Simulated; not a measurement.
# Ni2Pr2Si2, PBE: a self-consistent calculation at fixed positions

Program: an electronic-structure code (development build), plane waves with its own PAW datasets. The cell is a known structure type with other elements put in, then strained and with its atoms displaced. It was generated, and needn't be a real material.

## Input

Lengths are in Å, energies in eV and positions fractional. Keys for the starting density, mixing and convergence are left out.

```yaml
crystal:
  lattice:
    - [4.060258, 0.01405, 0.020695]
    - [0.01405, 4.227182, -0.010841]
    - [0.033966, -0.017792, 6.735316]
  atoms:
    - { symbol: Ni, position: [0.74978, 0.22501, 0.963313] }
    - { symbol: Ni, position: [0.26672, 0.71077, 0.002173] }
    - { symbol: Pr, position: [0.231255, 0.250798, 0.680134] }
    - { symbol: Pr, position: [0.782608, 0.788698, 0.326121] }
    - { symbol: Si, position: [0.297633, 0.231587, 0.166549] }
    - { symbol: Si, position: [0.758652, 0.75847, 0.826335] }
kpoints:
  mp_grid: { grid: [5, 4, 3], shift: [0.0, 0.5, 0.5] }
magnetization:
  spin_polarized: false
scf:
  occupations: { method: fermi_dirac }
  lower_state_search: "off"
hamiltonian:
  pseudopotentials: { kind: paw }
  xc: pbe
basis:
  ecutwfc: 420
```

## Result

- Free energy: -26822.9606 eV per cell, -4470.4934 eV per atom (its zero depends on the PAW datasets)
- Energy extrapolated to zero smearing: -26822.5315 eV per cell
- Valence electrons: 70
- k-points at the start of the run: 30
- Spin: not polarised

Electrons near each atom are the smooth valence density's integral over a sphere (radii in Å: Ni 1.38, Pr 1.40, Si 1.40). The spheres may overlap, only waves up to 11 Å⁻¹ are summed, and the values aren't ionic charges.

| Atom | Electrons |
|---|---|
| Ni 1 | 18.03 |
| Ni 2 | 17.94 |
| Pr 3 | 10.50 |
| Pr 4 | 10.44 |
| Si 5 | 3.53 |
| Si 6 | 3.67 |

Long-wave Fourier components of the smooth valence density, as its integral over the cell times exp(-iG·r), in electrons:

| h k l | d, Å | Re | Im |
|---|---|---|---|
| 0 0 1 | 6.735 | 27.0 | 3.91 |
| 0 1 0 | 4.227 | 0.97 | -0.53 |
| 1 0 0 | 4.060 | 0.41 | 0.06 |
| 0 1 -1 | 3.589 | -14.9 | 0.98 |
| 0 1 1 | 3.572 | 10.9 | -1.15 |
| 1 0 1 | 3.493 | 3.01 | -0.51 |
| 1 0 -1 | 3.462 | -8.35 | -0.55 |
| 0 0 2 | 3.368 | 17.4 | 6.24 |
| 1 1 0 | 2.938 | 14.5 | 6.11 |
| 1 -1 0 | 2.918 | -13.4 | 7.17 |
| 1 1 1 | 2.697 | 30.3 | 5.50 |
| 1 1 -1 | 2.689 | 26.5 | 1.00 |
| 1 -1 1 | 2.688 | -29.0 | 3.35 |
| 1 -1 -1 | 2.667 | -26.8 | 8.53 |

This state isn't known to be the ground state.
